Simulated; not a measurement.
# Y4F4S3, r2SCAN: a self-consistent calculation at fixed positions

Program: an electronic-structure code (development build), plane waves with its own PAW datasets. The cell is a crystal's, with a point defect. It was generated, and needn't be a real material.

## Input

Lengths are in Å, energies in eV and positions fractional. Keys for the starting density, mixing and convergence are left out.

```yaml
crystal:
  lattice:
    - [4.061837, -0.027901, 0.071558]
    - [-2.055082, 3.29728, 0.021519]
    - [0.294444, 0.27224, 16.188768]
  atoms:
    - { symbol: "Y", position: [0.341256, 0.669525, 0.24854] }
    - { symbol: "Y", position: [0.66826, 0.332369, 0.745732] }
    - { symbol: F, position: [0.338058, 0.65732, 0.752131] }
    - { symbol: F, position: [0.666694, 0.338989, 0.246703] }
    - { symbol: S, position: [0.323133, 0.664825, 0.085583] }
    - { symbol: S, position: [0.649025, 0.314618, 0.58508] }
    - { symbol: S, position: [0.66172, 0.327236, 0.913781] }
    - { symbol: F, position: [0.008727, 0.003461, 0.249528] }
    - { symbol: F, position: [0.992976, 0.998525, 0.748548] }
    - { symbol: "Y", position: [0.004034, 0.006996, 0.001344] }
    - { symbol: "Y", position: [0.99517, 0.993259, 0.502083] }
kpoints:
  mp_grid: { grid: [5, 6, 2], shift: [0.5, 0.0, 0.0] }
magnetization:
  spin_polarized: false
scf:
  occupations: { method: fermi_dirac }
  lower_state_search: "off"
hamiltonian:
  pseudopotentials: { kind: paw }
  xc: r2scan
basis:
  ecutwfc: 500
```

## Result

- Free energy: -21417.5904 eV per cell, -1947.0537 eV per atom (its zero depends on the PAW datasets)
- Energy extrapolated to zero smearing: -21417.5640 eV per cell
- Valence electrons: 90
- k-points at the start of the run: 32
- Spin: not polarised

Electrons near each atom are the smooth valence density's integral over a sphere (radii in Å: Y 1.40, F 0.96, S 1.32). The spheres may overlap, only waves up to 11 Å⁻¹ are summed, and the values aren't ionic charges.

| Atom | Electrons |
|---|---|
| Y 1 | 8.86 |
| Y 2 | 8.92 |
| F 3 | 6.82 |
| F 4 | 6.82 |
| S 5 | 5.56 |
| S 6 | 5.57 |
| S 7 | 5.52 |
| F 8 | 6.82 |
| F 9 | 6.82 |
| Y 10 | 8.93 |
| Y 11 | 8.80 |

Long-wave Fourier components of the smooth valence density, as its integral over the cell times exp(-iG·r), in electrons:

| h k l | d, Å | Re | Im |
|---|---|---|---|
| 0 0 1 | 16.174 | 5.01 | 3.05 |
| 0 0 2 | 8.087 | -19.3 | -6.00 |
| 0 0 3 | 5.391 | -0.45 | 4.75 |
| 0 0 4 | 4.043 | 45.5 | -2.34 |
| 1 -1 0 | 3.476 | 7.29 | -2.57 |
| 1 0 0 | 3.429 | 6.13 | 2.68 |
| 1 -1 1 | 3.407 | 2.32 | 1.95 |
| 1 -1 -1 | 3.390 | -5.23 | 3.28 |
| 1 0 1 | 3.388 | -6.00 | -3.71 |
| 1 0 -1 | 3.322 | 3.71 | -1.86 |
| 0 1 0 | 3.282 | 6.71 | -2.96 |
| 0 1 1 | 3.238 | 2.66 | 1.26 |
| 0 0 5 | 3.235 | -2.35 | 1.44 |
| 1 0 2 | 3.214 | 7.18 | 1.97 |

This state isn't known to be the ground state.
